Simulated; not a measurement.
# Tm3Ga, PBE: a self-consistent calculation at fixed positions

Program: an electronic-structure code (development build), plane waves with its own PAW datasets. The cell is a crystal's, with a point defect. It was generated, and needn't be a real material.

## Input

Lengths are in Å, energies in eV and positions fractional. Keys for the starting density, mixing and convergence are left out.

```yaml
crystal:
  lattice:
    - [5.205027, 0.002221, -0.002652]
    - [0.002221, 5.217891, 0.001777]
    - [-0.002652, 0.001777, 5.214541]
  atoms:
    - { symbol: Tm, position: [0.986254, 0.996715, 0.996172] }
    - { symbol: Tm, position: [0.00768, 0.490867, 0.512121] }
    - { symbol: Tm, position: [0.499277, 0.007615, 0.498784] }
    - { symbol: Ga, position: [0.500138, 0.490871, 0.002254] }
kpoints:
  mp_grid: { grid: [4, 4, 4], shift: [0.0, 0.5, 0.5] }
magnetization:
  spin_polarized: false
scf:
  occupations: { method: methfessel_paxton, width: 0.2086 }
  lower_state_search: "off"
hamiltonian:
  pseudopotentials: { kind: paw }
  xc: pbe
basis:
  ecutwfc: 420
```

## Result

- Free energy: -42516.8834 eV per cell, -10629.2209 eV per atom (its zero depends on the PAW datasets)
- Energy extrapolated to zero smearing: -42516.8613 eV per cell
- Valence electrons: 82
- k-points at the start of the run: 32
- Spin: not polarised

Electrons near each atom are the smooth valence density's integral over a sphere (radii in Å: Tm 1.40, Ga 1.40). The spheres may overlap, only waves up to 11 Å⁻¹ are summed, and the values aren't ionic charges.

| Atom | Electrons |
|---|---|
| Tm 1 | 20.82 |
| Tm 2 | 20.82 |
| Tm 3 | 20.82 |
| Ga 4 | 11.71 |

Long-wave Fourier components of the smooth valence density, as its integral over the cell times exp(-iG·r), in electrons:

| h k l | d, Å | Re | Im |
|---|---|---|---|
| 0 1 0 | 5.218 | 8.43 | -2.33 |
| 0 0 1 | 5.215 | -8.35 | 1.67 |
| 1 0 0 | 5.205 | 8.27 | 0.67 |
| 0 1 1 | 3.690 | 7.36 | 0.72 |
| 0 1 -1 | 3.687 | 7.25 | 2.51 |
| 1 1 0 | 3.687 | -7.43 | 3.02 |
| 1 0 -1 | 3.686 | 7.30 | 0.41 |
| 1 -1 0 | 3.683 | -7.26 | 1.49 |
| 1 0 1 | 3.682 | 7.36 | 4.45 |
| 1 1 -1 | 3.011 | 56.2 | 2.49 |
| 1 -1 -1 | 3.010 | 56.3 | 0.50 |
| 1 1 1 | 3.010 | 56.2 | 0.83 |
| 1 -1 1 | 3.007 | 56.0 | -1.14 |
| 0 2 0 | 2.609 | 51.7 | 1.82 |

This state isn't known to be the ground state.
